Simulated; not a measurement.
# S4Na6Pd2, PBEsol: a self-consistent calculation at fixed positions

Program: an electronic-structure code (development build), plane waves with its own PAW datasets. The cell is a known structure type with other elements put in, then strained and with its atoms displaced. It was generated, and needn't be a real material.

## Input

Lengths are in Å, energies in eV and positions fractional. Keys for the starting density, mixing and convergence are left out.

```yaml
crystal:
  lattice:
    - [3.730617, 1.836343, 5.625814]
    - [-3.978392, 2.097661, 5.692275]
    - [0.102421, -4.280525, 5.796259]
  atoms:
    - { symbol: S, position: [0.135286, 0.145724, 0.125803] }
    - { symbol: S, position: [0.367013, 0.354689, 0.377935] }
    - { symbol: S, position: [0.861444, 0.868921, 0.839848] }
    - { symbol: S, position: [0.634613, 0.622306, 0.640338] }
    - { symbol: Na, position: [0.981097, 0.538381, 0.241612] }
    - { symbol: Na, position: [0.234446, 0.982882, 0.544686] }
    - { symbol: Na, position: [0.522466, 0.246698, 0.994398] }
    - { symbol: Na, position: [0.024838, 0.478853, 0.734699] }
    - { symbol: Na, position: [0.750781, 0.032091, 0.457916] }
    - { symbol: Na, position: [0.461974, 0.744616, 0.03355] }
    - { symbol: Pd, position: [0.006487, 0.995875, 0.998407] }
    - { symbol: Pd, position: [0.500183, 0.504484, 0.504274] }
kpoints:
  mp_grid: { grid: [3, 3, 3], shift: [0.5, 0.0, 0.5] }
magnetization:
  spin_polarized: false
scf:
  occupations: { method: fermi_dirac }
  lower_state_search: "off"
hamiltonian:
  pseudopotentials: { kind: paw }
  xc: pbesol
basis:
  ecutwfc: 420
```

## Result

- Free energy: -26216.3121 eV per cell, -2184.6927 eV per atom (its zero depends on the PAW datasets)
- Energy extrapolated to zero smearing: -26216.1320 eV per cell
- Valence electrons: 114
- k-points at the start of the run: 14
- Spin: not polarised

Electrons near each atom are the smooth valence density's integral over a sphere (radii in Å: S 1.32, Na 1.40, Pd 1.40). The spheres may overlap, only waves up to 11 Å⁻¹ are summed, and the values aren't ionic charges.

| Atom | Electrons |
|---|---|
| S 1 | 5.29 |
| S 2 | 5.32 |
| S 3 | 5.25 |
| S 4 | 5.36 |
| Na 5 | 8.28 |
| Na 6 | 8.34 |
| Na 7 | 8.31 |
| Na 8 | 8.32 |
| Na 9 | 8.32 |
| Na 10 | 8.30 |
| Pd 11 | 17.24 |
| Pd 12 | 17.35 |

Long-wave Fourier components of the smooth valence density, as its integral over the cell times exp(-iG·r), in electrons:

| h k l | d, Å | Re | Im |
|---|---|---|---|
| 0 1 0 | 6.276 | -0.19 | 0.19 |
| 0 0 1 | 5.938 | -0.50 | 0.37 |
| 1 0 0 | 5.880 | 0.86 | -1.56 |
| 1 1 1 | 5.700 | 2.73 | 0.24 |
| 1 0 1 | 5.321 | 18.0 | -0.19 |
| 0 1 1 | 5.193 | 17.6 | 0.43 |
| 1 1 0 | 4.936 | 18.7 | 0.70 |
| 1 -1 0 | 3.847 | 24.2 | -1.40 |
| 0 1 -1 | 3.769 | 24.1 | 0.63 |
| 1 2 1 | 3.603 | 22.3 | -1.10 |
| 1 1 2 | 3.598 | 21.9 | -0.66 |
| 1 0 -1 | 3.552 | 19.4 | -2.52 |
| 2 1 1 | 3.485 | 22.5 | -1.49 |
| 1 -1 1 | 3.322 | -0.19 | 0.48 |

This state isn't known to be the ground state.
